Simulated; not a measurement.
# CuN, a composed functional: a self-consistent calculation at fixed positions

Program: an electronic-structure code (development build), plane waves with its own PAW datasets. The cell is a known structure type with other elements put in, then strained and with its atoms displaced. It was generated, and needn't be a real material.

## Input

Lengths are in Å, energies in eV and positions fractional. Keys for the starting density, mixing and convergence are left out.

```yaml
crystal:
  lattice:
    - [-0.059846, 1.980419, 1.915971]
    - [1.785184, -0.022957, 1.879082]
    - [1.838272, 1.996617, -0.076045]
  atoms:
    - { symbol: Cu, position: [0.505685, 0.501177, 0.475186] }
    - { symbol: "N", position: [0.03259, 0.941336, 0.999832] }
kpoints:
  mp_grid: { grid: [8, 8, 8], shift: [0.0, 0.5, 0.5] }
magnetization:
  spin_polarized: false
scf:
  occupations: { method: gaussian, width: 0.0623 }
  lower_state_search: "off"
hamiltonian:
  pseudopotentials: { kind: paw }
  xc: { exchange: { slater: 0.75, rpbe: 0.25 }, correlation: pbesol }
basis:
  ecutwfc: 420
```

## Result

- Free energy: -6926.6030 eV per cell, -3463.3015 eV per atom (its zero depends on the PAW datasets)
- Energy extrapolated to zero smearing: -6926.6021 eV per cell
- Valence electrons: 24
- k-points at the start of the run: 256
- Spin: not polarised

Electrons near each atom are the smooth valence density's integral over a sphere (radii in Å: Cu 1.40, N 1.02). The spheres may overlap, only waves up to 11 Å⁻¹ are summed, and the values aren't ionic charges.

| Atom | Electrons |
|---|---|
| Cu 1 | 20.50 |
| N 2 | 5.13 |

Long-wave Fourier components of the smooth valence density, as its integral over the cell times exp(-iG·r), in electrons:

| h k l | d, Å | Re | Im |
|---|---|---|---|
| 0 0 1 | 2.277 | -9.77 | -1.93 |
| 1 0 0 | 2.253 | -9.91 | -0.07 |
| 0 1 0 | 2.190 | -9.88 | 0.96 |
| 1 1 1 | 2.157 | -9.60 | -0.96 |
| 1 0 1 | 2.000 | 13.2 | 0.95 |
| 1 1 0 | 1.933 | 12.9 | -0.17 |
| 0 1 1 | 1.839 | 12.0 | 2.18 |
| 0 1 -1 | 1.404 | 8.52 | -0.96 |
| 2 1 1 | 1.376 | 8.40 | 0.56 |
| 1 0 -1 | 1.374 | 8.24 | -1.61 |
| 1 -1 0 | 1.357 | 8.11 | -0.62 |
| 1 1 2 | 1.351 | 7.90 | 2.10 |
| 1 2 1 | 1.294 | 7.49 | 1.06 |
| 1 0 2 | 1.205 | -5.54 | -1.79 |

This state isn't known to be the ground state.
